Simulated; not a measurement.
# CeB6, r2SCAN: a self-consistent calculation at fixed positions

Program: an electronic-structure code (development build), plane waves with its own PAW datasets. The cell matches entry 2103135 of the Crystallography Open Database, at 1.012 times its volume per atom.

## Input

Lengths are in Å, energies in eV and positions fractional. Keys for the starting density, mixing and convergence are left out.

```yaml
crystal:
  lattice:
    - [4.15633742, 0.0, 0.0]
    - [0.0, 4.15633742, 0.0]
    - [0.0, 0.0, 4.15633742]
  atoms:
    - { symbol: Ce, position: [0.5, 0.5, 0.5], spin: 1.0 }
    - { symbol: B, position: [0.0, 0.0, 0.2963], spin: 0.0 }
    - { symbol: B, position: [0.0, 0.0, 0.7037], spin: 0.0 }
    - { symbol: B, position: [0.2963, 0.0, 0.0], spin: 0.0 }
    - { symbol: B, position: [0.7037, 0.0, 0.0], spin: 0.0 }
    - { symbol: B, position: [0.0, 0.2963, 0.0], spin: 0.0 }
    - { symbol: B, position: [0.0, 0.7037, 0.0], spin: 0.0 }
kpoints:
  mp_grid: { grid: [4, 4, 4], shift: [0.0, 0.0, 0.0] }
magnetization:
  spin_polarized: true
scf:
  occupations: { method: fermi_dirac }
hamiltonian:
  pseudopotentials: { kind: paw }
  xc: r2scan
basis:
  ecutwfc: 500
```

## Result

- Free energy: -7533.1313 eV per cell, -1076.1616 eV per atom (its zero depends on the PAW datasets)
- Energy extrapolated to zero smearing: -7533.0989 eV per cell
- Valence electrons: 30
- k-points at the start of the run: 36 (the crystal's symmetry wasn't imposed)
- Spin: collinear
- Total spin moment of the cell: about 1.2 μB

Electrons near each atom are the smooth valence density's integral over a sphere (radii in Å: Ce 1.40, B 1.15). The spheres may overlap, only waves up to 11 Å⁻¹ are summed, and the values aren't ionic charges. The spin moments are the program's own, from other spheres that don't overlap.

| Atom | Electrons | Spin moment, μB |
|---|---|---|
| Ce 1 | 9.28 | 1.05 |
| B 2 | 3.62 | 0.00 |
| B 3 | 3.62 | 0.00 |
| B 4 | 3.62 | 0.00 |
| B 5 | 3.62 | 0.00 |
| B 6 | 3.62 | 0.00 |
| B 7 | 3.62 | 0.00 |

Long-wave Fourier components of the smooth valence density, as its integral over the cell times exp(-iG·r), in electrons:

| h k l | d, Å | Re | Im |
|---|---|---|---|
| 0 0 1 | 4.156 | 0.03 | 0.00 |
| 0 1 0 | 4.156 | 0.03 | 0.00 |
| 1 0 0 | 4.156 | 0.03 | 0.00 |
| 0 1 1 | 2.939 | 5.57 | 0.00 |
| 0 1 -1 | 2.939 | 5.57 | 0.00 |
| 1 0 1 | 2.939 | 5.57 | 0.00 |
| 1 0 -1 | 2.939 | 5.57 | 0.00 |
| 1 1 0 | 2.939 | 5.57 | 0.00 |
| 1 -1 0 | 2.939 | 5.57 | 0.00 |
| 1 1 1 | 2.400 | -4.57 | 0.00 |
| 1 1 -1 | 2.400 | -4.57 | 0.00 |
| 1 -1 1 | 2.400 | -4.57 | 0.00 |
| 1 -1 -1 | 2.400 | -4.59 | 0.00 |
| 0 0 2 | 2.078 | 3.30 | 0.00 |

This state isn't known to be the ground state. An open f shell has many self-consistent states, and a run often ends in a higher one.
